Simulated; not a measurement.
# Hf8Fe15, r2SCAN: a self-consistent calculation at fixed positions

Program: an electronic-structure code (development build), plane waves with its own PAW datasets. The cell is a crystal's, with a point defect. It was generated, and needn't be a real material.

## Input

Lengths are in Å, energies in eV and positions fractional. Keys for the starting density, mixing and convergence are left out.

```yaml
crystal:
  lattice:
    - [-3.342275, 7.041082, 3.256605]
    - [3.539187, -3.51745, 6.70394]
    - [3.503915, 3.577524, 0.047673]
  atoms:
    - { symbol: Hf, position: [0.001191, 0.005745, 0.011243] }
    - { symbol: Hf, position: [0.001358, 0.496825, 0.491584] }
    - { symbol: Hf, position: [0.501471, 0.739186, 0.744293] }
    - { symbol: Hf, position: [0.500938, 0.248809, 0.227372] }
    - { symbol: Hf, position: [0.127063, 0.187016, 0.436525] }
    - { symbol: Hf, position: [0.127286, 0.672859, 0.939095] }
    - { symbol: Hf, position: [0.631088, 0.942321, 0.18548] }
    - { symbol: Hf, position: [0.621207, 0.43665, 0.688769] }
    - { symbol: Fe, position: [0.305807, 0.46308, 0.092697] }
    - { symbol: Fe, position: [0.3064, 0.964077, 0.585288] }
    - { symbol: Fe, position: [0.810259, 0.720959, 0.3437] }
    - { symbol: Fe, position: [0.068246, 0.344001, 0.964345] }
    - { symbol: Fe, position: [0.064719, 0.847652, 0.451226] }
    - { symbol: Fe, position: [0.576428, 0.600571, 0.220198] }
    - { symbol: Fe, position: [0.569932, 0.086255, 0.714742] }
    - { symbol: Fe, position: [0.320133, 0.457866, 0.609091] }
    - { symbol: Fe, position: [0.31319, 0.964566, 0.095442] }
    - { symbol: Fe, position: [0.814277, 0.222319, 0.352361] }
    - { symbol: Fe, position: [0.807612, 0.718626, 0.833502] }
    - { symbol: Fe, position: [0.317032, 0.711877, 0.331357] }
    - { symbol: Fe, position: [0.311703, 0.214317, 0.841275] }
    - { symbol: Fe, position: [0.819602, 0.966228, 0.607614] }
    - { symbol: Fe, position: [0.813641, 0.475659, 0.09342] }
kpoints:
  mp_grid: { grid: [3, 3, 4], shift: [0.5, 0.0, 0.5] }
magnetization:
  spin_polarized: false
scf:
  occupations: { method: fermi_dirac, width: 0.0796 }
  lower_state_search: "off"
hamiltonian:
  pseudopotentials: { kind: paw }
  xc: r2scan
basis:
  ecutwfc: 500
```

## Result

- Free energy: -193146.5898 eV per cell, -8397.6778 eV per atom (its zero depends on the PAW datasets)
- Energy extrapolated to zero smearing: -193146.2250 eV per cell
- Valence electrons: 448
- k-points at the start of the run: 18
- Spin: not polarised

Electrons near each atom are the smooth valence density's integral over a sphere (radii in Å: Hf 1.40, Fe 1.40). The spheres may overlap, only waves up to 11 Å⁻¹ are summed, and the values aren't ionic charges.

| Atom | Electrons |
|---|---|
| Hf 1 | 24.11 |
| Hf 2 | 24.09 |
| Hf 3 | 24.15 |
| Hf 4 | 24.08 |
| Hf 5 | 24.13 |
| Hf 6 | 24.12 |
| Hf 7 | 24.08 |
| Hf 8 | 24.14 |
| Fe 9 | 16.27 |
| Fe 10 | 16.10 |
| Fe 11 | 16.26 |
| Fe 12 | 16.19 |
| Fe 13 | 16.22 |
| Fe 14 | 16.27 |
| Fe 15 | 16.03 |
| Fe 16 | 16.26 |
| Fe 17 | 16.19 |
| Fe 18 | 16.00 |
| Fe 19 | 16.23 |
| Fe 20 | 16.12 |
| Fe 21 | 16.24 |
| Fe 22 | 16.13 |
| Fe 23 | 16.10 |

Long-wave Fourier components of the smooth valence density, as its integral over the cell times exp(-iG·r), in electrons:

| h k l | d, Å | Re | Im |
|---|---|---|---|
| 0 1 0 | 8.148 | -5.41 | 12.8 |
| 1 0 0 | 7.797 | -5.13 | -13.2 |
| 1 -1 0 | 6.386 | 17.2 | -4.27 |
| 1 1 0 | 5.096 | -15.8 | 2.22 |
| 1 0 1 | 4.807 | 4.40 | -17.8 |
| 0 0 1 | 4.727 | -4.55 | -13.5 |
| 1 -1 1 | 4.252 | 5.61 | 9.71 |
| 0 1 1 | 4.231 | -11.9 | -1.33 |
| 0 2 0 | 4.074 | 15.6 | 0.72 |
| 1 1 1 | 4.037 | -6.19 | 4.97 |
| 1 -2 0 | 3.993 | 18.4 | 14.6 |
| 0 1 -1 | 3.959 | 11.6 | 17.0 |
| 2 0 0 | 3.898 | 11.2 | -20.3 |
| 2 -1 0 | 3.867 | 9.19 | 10.7 |

This state isn't known to be the ground state.
